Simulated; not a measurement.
# Tl4C3Pb, PBE: a self-consistent calculation at fixed positions

Program: an electronic-structure code (development build), plane waves with its own PAW datasets. The cell is a crystal's, with a point defect. It was generated, and needn't be a real material.

## Input

Lengths are in Å, energies in eV and positions fractional. Keys for the starting density, mixing and convergence are left out.

```yaml
crystal:
  lattice:
    - [4.273352, 4.255209, -4.220964]
    - [-4.287231, 4.264954, 4.21683]
    - [4.269782, -0.009006, 4.208387]
  atoms:
    - { symbol: Tl, position: [0.02094, 0.987624, 0.99854] }
    - { symbol: Tl, position: [0.48107, 0.500735, 0.999422] }
    - { symbol: Tl, position: [0.759289, 0.259029, 0.521337] }
    - { symbol: Tl, position: [0.256044, 0.737645, 0.485235] }
    - { symbol: C, position: [0.243879, 0.235259, 0.493267] }
    - { symbol: Pb, position: [0.764149, 0.756711, 0.508859] }
    - { symbol: C, position: [0.491206, 0.996671, 0.981951] }
    - { symbol: C, position: [0.98283, 0.477974, 0.003528] }
kpoints:
  mp_grid: { grid: [3, 3, 3], shift: [0.5, 0.5, 0.0] }
magnetization:
  spin_polarized: false
scf:
  occupations: { method: fermi_dirac }
  lower_state_search: "off"
hamiltonian:
  pseudopotentials: { kind: paw }
  xc: pbe
basis:
  ecutwfc: 420
```

## Result

- Free energy: -58414.3216 eV per cell, -7301.7902 eV per atom (its zero depends on the PAW datasets)
- Energy extrapolated to zero smearing: -58414.0950 eV per cell
- Valence electrons: 78
- k-points at the start of the run: 14
- Spin: not polarised

Electrons near each atom are the smooth valence density's integral over a sphere (radii in Å: Tl 1.40, C 1.06, Pb 1.40). The spheres may overlap, only waves up to 11 Å⁻¹ are summed, and the values aren't ionic charges.

| Atom | Electrons |
|---|---|
| Tl 1 | 11.09 |
| Tl 2 | 11.09 |
| Tl 3 | 11.09 |
| Tl 4 | 11.10 |
| C 5 | 2.92 |
| Pb 6 | 11.82 |
| C 7 | 2.92 |
| C 8 | 2.93 |

Long-wave Fourier components of the smooth valence density, as its integral over the cell times exp(-iG·r), in electrons:

| h k l | d, Å | Re | Im |
|---|---|---|---|
| 0 1 0 | 6.956 | -0.65 | 8.93 |
| 1 0 0 | 6.946 | 1.42 | 5.78 |
| 1 -1 0 | 6.009 | 7.78 | -0.40 |
| 0 0 1 | 5.995 | -7.92 | 1.40 |
| 0 1 -1 | 4.565 | -0.89 | -7.20 |
| 1 0 1 | 4.551 | -4.05 | -9.40 |
| 1 0 -1 | 4.525 | 1.58 | -8.93 |
| 0 1 1 | 4.517 | 1.94 | -6.18 |
| 1 -1 1 | 4.275 | 17.6 | -1.35 |
| 1 1 0 | 4.260 | 17.9 | -0.20 |
| 1 -1 -1 | 4.214 | 17.2 | -1.11 |
| 1 -2 0 | 3.628 | 2.09 | -10.1 |
| 2 -1 0 | 3.623 | 1.69 | 1.26 |
| 0 2 0 | 3.478 | -5.91 | 1.86 |

This state isn't known to be the ground state.
